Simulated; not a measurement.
# P2Sr2Ag2, PBE: a self-consistent calculation at fixed positions

Program: an electronic-structure code (development build), plane waves with its own PAW datasets. The cell matches entry 7209350 of the Crystallography Open Database, at 0.981 times its volume per atom.

## Input

Lengths are in Å, energies in eV and positions fractional. Keys for the starting density, mixing and convergence are left out.

```yaml
crystal:
  lattice:
    - [4.381417, 0.0, 0.0]
    - [-2.190709, 3.794423, 0.0]
    - [0.0, 0.0, 8.178513]
  atoms:
    - { symbol: P, position: [0.3333, 0.6667, 0.25] }
    - { symbol: P, position: [0.6666, 0.3333, 0.75] }
    - { symbol: Sr, position: [0.0, 0.0, 0.0] }
    - { symbol: Sr, position: [0.0, 0.0, 0.5] }
    - { symbol: Ag, position: [0.3333, 0.6667, 0.75] }
    - { symbol: Ag, position: [0.6666, 0.3333, 0.25] }
kpoints:
  mp_grid: { grid: [5, 5, 3], shift: [0.0, 0.0, 0.0] }
magnetization:
  spin_polarized: false
scf:
  occupations: { method: cold, width: 0.0256 }
  lower_state_search: "off"
hamiltonian:
  pseudopotentials: { kind: paw }
  xc: pbe
basis:
  ecutwfc: 420
```

## Result

- Free energy: -23785.4926 eV per cell, -3964.2488 eV per atom (its zero depends on the PAW datasets)
- Energy extrapolated to zero smearing: -23785.4926 eV per cell
- Valence electrons: 68
- k-points at the start of the run: 18
- Spin: not polarised

Electrons near each atom are the smooth valence density's integral over a sphere (radii in Å: P 1.39, Sr 1.40, Ag 1.40). The spheres may overlap, only waves up to 11 Å⁻¹ are summed, and the values aren't ionic charges.

| Atom | Electrons |
|---|---|
| P 1 | 4.56 |
| P 2 | 4.56 |
| Sr 3 | 8.05 |
| Sr 4 | 8.05 |
| Ag 5 | 18.22 |
| Ag 6 | 18.22 |

Long-wave Fourier components of the smooth valence density, as its integral over the cell times exp(-iG·r), in electrons:

| h k l | d, Å | Re | Im |
|---|---|---|---|
| 0 0 2 | 4.089 | -23.6 | 0.00 |
| 0 1 0 | 3.794 | -5.57 | 0.00 |
| 1 0 0 | 3.794 | -5.58 | -0.01 |
| 1 -1 0 | 3.794 | -5.58 | -0.01 |
| 0 1 1 | 3.442 | -19.8 | 0.00 |
| 0 1 -1 | 3.442 | 19.8 | 0.00 |
| 1 0 1 | 3.442 | 19.8 | 0.01 |
| 1 0 -1 | 3.442 | -19.8 | -0.01 |
| 1 -1 1 | 3.442 | -19.8 | -0.01 |
| 1 -1 -1 | 3.442 | 19.8 | 0.01 |
| 0 1 2 | 2.781 | 21.8 | 0.00 |
| 0 1 -2 | 2.781 | 21.8 | 0.00 |
| 1 0 2 | 2.781 | 21.8 | 0.00 |
| 1 0 -2 | 2.781 | 21.8 | 0.00 |

This state isn't known to be the ground state.
